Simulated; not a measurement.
# CaF6Cr, r2SCAN: a self-consistent calculation at fixed positions

Program: an electronic-structure code (development build), plane waves with its own PAW datasets. The cell is a known structure type with other elements put in, then strained and with its atoms displaced. It was generated, and needn't be a real material.

## Input

Lengths are in Å, energies in eV and positions fractional. Keys for the starting density, mixing and convergence are left out.

```yaml
crystal:
  lattice:
    - [3.540735, 2.039252, 2.278187]
    - [-3.537664, 2.039925, 2.272811]
    - [0.002119, -4.079248, 2.275562]
  atoms:
    - { symbol: Ca, position: [0.493161, 0.509828, 0.491023] }
    - { symbol: F, position: [0.271586, 0.896153, 0.264582] }
    - { symbol: F, position: [0.273182, 0.260334, 0.896002] }
    - { symbol: F, position: [0.85862, 0.25269, 0.246863] }
    - { symbol: F, position: [0.732804, 0.105294, 0.732024] }
    - { symbol: F, position: [0.108744, 0.741015, 0.721434] }
    - { symbol: F, position: [0.734779, 0.730761, 0.112502] }
    - { symbol: Cr, position: [0.014532, 0.002604, 0.001123] }
kpoints:
  mp_grid: { grid: [4, 4, 4], shift: [0.5, 0.0, 0.0] }
magnetization:
  spin_polarized: false
scf:
  occupations: { method: fermi_dirac }
  lower_state_search: "off"
hamiltonian:
  pseudopotentials: { kind: paw }
  xc: r2scan
basis:
  ecutwfc: 500
```

## Result

- Free energy: -10069.5242 eV per cell, -1258.6905 eV per atom (its zero depends on the PAW datasets)
- Energy extrapolated to zero smearing: -10069.3583 eV per cell
- Valence electrons: 66
- k-points at the start of the run: 32
- Spin: not polarised

Electrons near each atom are the smooth valence density's integral over a sphere (radii in Å: Ca 1.40, F 0.96, Cr 1.40). The spheres may overlap, only waves up to 11 Å⁻¹ are summed, and the values aren't ionic charges.

| Atom | Electrons |
|---|---|
| Ca 1 | 8.16 |
| F 2 | 6.76 |
| F 3 | 6.77 |
| F 4 | 6.74 |
| F 5 | 6.74 |
| F 6 | 6.75 |
| F 7 | 6.74 |
| Cr 8 | 15.54 |

Long-wave Fourier components of the smooth valence density, as its integral over the cell times exp(-iG·r), in electrons:

| h k l | d, Å | Re | Im |
|---|---|---|---|
| 1 0 0 | 4.563 | 9.82 | -0.25 |
| 0 1 0 | 4.557 | 12.4 | 0.19 |
| 0 0 1 | 4.556 | 11.6 | -0.86 |
| 1 -1 0 | 3.539 | 10.9 | -1.34 |
| 0 1 -1 | 3.535 | 11.5 | -2.10 |
| 1 0 -1 | 3.534 | 10.4 | -1.25 |
| 1 0 1 | 2.984 | 16.6 | 0.83 |
| 1 1 0 | 2.981 | 16.8 | -0.31 |
| 0 1 1 | 2.980 | 15.6 | -1.47 |
| 1 -1 1 | 2.797 | 12.8 | -0.87 |
| 1 -1 -1 | 2.793 | 13.2 | -1.09 |
| 1 1 -1 | 2.792 | 12.4 | -0.80 |
| 2 0 0 | 2.281 | -6.04 | -0.31 |
| 0 2 0 | 2.279 | -3.98 | -1.66 |

This state isn't known to be the ground state.
